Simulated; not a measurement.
# F6TlCs3, r2SCAN: a self-consistent calculation at fixed positions

Program: an electronic-structure code (development build), plane waves with its own PAW datasets. The cell is strained, with displaced atoms. It was generated, and needn't be a real material.

## Input

Lengths are in Å, energies in eV and positions fractional. Keys for the starting density, mixing and convergence are left out.

```yaml
crystal:
  lattice:
    - [-0.073364, 6.658173, -0.108386]
    - [6.880244, -0.073364, 0.0634]
    - [3.358435, 3.369345, -4.900596]
  atoms:
    - { symbol: F, position: [0.014904, 0.294328, 0.986412] }
    - { symbol: F, position: [0.279507, 0.989837, 0.011943] }
    - { symbol: F, position: [0.984545, 0.693509, 0.0161] }
    - { symbol: F, position: [0.707979, 0.002048, 0.006816] }
    - { symbol: Tl, position: [0.998862, 0.989526, 0.005223] }
    - { symbol: F, position: [0.215526, 0.202305, 0.566734] }
    - { symbol: F, position: [0.792884, 0.774386, 0.430461] }
    - { symbol: Cs, position: [0.501329, 0.493535, 0.009162] }
    - { symbol: Cs, position: [0.745973, 0.255194, 0.507484] }
    - { symbol: Cs, position: [0.248806, 0.751288, 0.506414] }
kpoints:
  mp_grid: { grid: [4, 3, 4], shift: [0.5, 0.0, 0.0] }
magnetization:
  spin_polarized: false
scf:
  occupations: { method: fermi_dirac, width: 0.0131 }
  lower_state_search: "off"
hamiltonian:
  pseudopotentials: { kind: paw }
  xc: r2scan
basis:
  ecutwfc: 500
```

## Result

- Free energy: -33381.6545 eV per cell, -3338.1654 eV per atom (its zero depends on the PAW datasets)
- Energy extrapolated to zero smearing: -33381.6545 eV per cell
- Valence electrons: 82
- k-points at the start of the run: 24
- Spin: not polarised

Electrons near each atom are the smooth valence density's integral over a sphere (radii in Å: F 0.96, Tl 1.40, Cs 1.40). The spheres may overlap, only waves up to 11 Å⁻¹ are summed, and the values aren't ionic charges.

| Atom | Electrons |
|---|---|
| F 1 | 6.76 |
| F 2 | 6.82 |
| F 3 | 6.78 |
| F 4 | 6.80 |
| Tl 5 | 12.05 |
| F 6 | 6.74 |
| F 7 | 6.75 |
| Cs 8 | 6.69 |
| Cs 9 | 6.70 |
| Cs 10 | 6.71 |

Long-wave Fourier components of the smooth valence density, as its integral over the cell times exp(-iG·r), in electrons:

| h k l | d, Å | Re | Im |
|---|---|---|---|
| 0 1 0 | 5.669 | 16.1 | 0.82 |
| 1 0 1 | 5.580 | 16.9 | 0.10 |
| 0 1 1 | 5.574 | 17.3 | 0.09 |
| 1 0 0 | 5.417 | 17.5 | -0.06 |
| 0 0 1 | 4.876 | 18.2 | -1.12 |
| 1 -1 0 | 4.834 | 10.7 | -2.49 |
| 1 1 1 | 4.733 | 10.3 | 1.35 |
| 1 -1 1 | 3.496 | 1.61 | 0.15 |
| 0 2 1 | 3.439 | 32.7 | 1.27 |
| 1 1 2 | 3.413 | 2.81 | -1.58 |
| 1 1 0 | 3.379 | 1.34 | -0.19 |
| 1 -1 -1 | 3.373 | 3.75 | 1.42 |
| 2 0 1 | 3.327 | 31.5 | -1.26 |
| 1 -2 0 | 2.965 | -6.47 | -0.23 |

This state isn't known to be the ground state.
